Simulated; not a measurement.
# YBaFe2O5, r2SCAN +U: a self-consistent calculation at fixed positions

Program: an electronic-structure code (development build), plane waves with its own PAW datasets. The cell matches entry 4313215 of the Crystallography Open Database, at 0.985 times its volume per atom.

## Input

Lengths are in Å, energies in eV and positions fractional. Keys for the starting density, mixing and convergence are left out.

```yaml
crystal:
  lattice:
    - [3.91243973, 0.0, 0.0]
    - [0.0, 3.89787189, 0.0]
    - [0.0, 0.0, 7.53095542]
  atoms:
    - { symbol: "Y", position: [0.0, 0.0, 0.5] }
    - { symbol: Ba, position: [0.0, 0.0, 0.0] }
    - { symbol: Fe, position: [0.5, 0.5, 0.26414] }
    - { symbol: Fe, position: [0.5, 0.5, 0.73586] }
    - { symbol: O, position: [0.5, 0.5, 0.0] }
    - { symbol: O, position: [0.5, 0.0, 0.314] }
    - { symbol: O, position: [0.5, 0.0, 0.686] }
    - { symbol: O, position: [0.0, 0.5, 0.3125] }
    - { symbol: O, position: [0.0, 0.5, 0.6875] }
kpoints:
  mp_grid: { grid: [5, 5, 3], shift: [0.0, 0.5, 0.5] }
magnetization:
  spin_polarized: true
scf:
  occupations: { method: fermi_dirac }
hamiltonian:
  pseudopotentials: { kind: paw }
  xc: r2scan
  hubbard:
    projectors: all-electron-ortho-atomic
    sites: [{ species: Fe, l: d, u_eff: 1.32 }]
basis:
  ecutwfc: 500
```

## Result

- Free energy: -21647.4796 eV per cell, -2405.2755 eV per atom (its zero depends on the PAW datasets)
- Energy extrapolated to zero smearing: -21647.4579 eV per cell
- Valence electrons: 83
- k-points at the start of the run: 18
- Spin: collinear
- Total spin moment of the cell: about 9.0 μB

Electrons near each atom are the smooth valence density's integral over a sphere (radii in Å: Y 1.40, Ba 1.40, Fe 1.40, O 0.95). The spheres may overlap, only waves up to 11 Å⁻¹ are summed, and the values aren't ionic charges. The spin moments are the program's own, from other spheres that don't overlap.

| Atom | Electrons | Spin moment, μB |
|---|---|---|
| Y 1 | 8.88 | -0.01 |
| Ba 2 | 7.39 | -0.01 |
| Fe 3 | 15.90 | 3.69 |
| Fe 4 | 15.90 | 3.69 |
| O 5 | 5.74 | 0.22 |
| O 6 | 5.77 | 0.20 |
| O 7 | 5.77 | 0.20 |
| O 8 | 5.77 | 0.19 |
| O 9 | 5.77 | 0.19 |

Long-wave Fourier components of the smooth valence density, as the integral over the cell of the density times exp(-iG·r), in electrons:

| h k l | d, Å | Re | Im |
|---|---|---|---|
| 0 0 1 | 7.531 | -7.12 | 0.00 |
| 1 0 0 | 3.912 | -18.7 | 0.00 |
| 0 1 0 | 3.898 | -18.7 | 0.00 |
| 0 0 2 | 3.765 | -22.3 | 0.00 |
| 1 0 1 | 3.472 | -4.45 | 0.00 |
| 1 0 -1 | 3.472 | -4.45 | 0.00 |
| 0 1 1 | 3.462 | -4.62 | 0.00 |
| 0 1 -1 | 3.462 | -4.62 | 0.00 |
| 1 1 0 | 2.761 | 16.1 | 0.00 |
| 1 -1 0 | 2.761 | 16.1 | 0.00 |
| 1 0 2 | 2.713 | 23.9 | 0.00 |
| 1 0 -2 | 2.713 | 23.9 | 0.00 |
| 0 1 2 | 2.708 | 24.1 | 0.00 |
| 0 1 -2 | 2.708 | 24.1 | 0.00 |

This state isn't known to be the ground state.
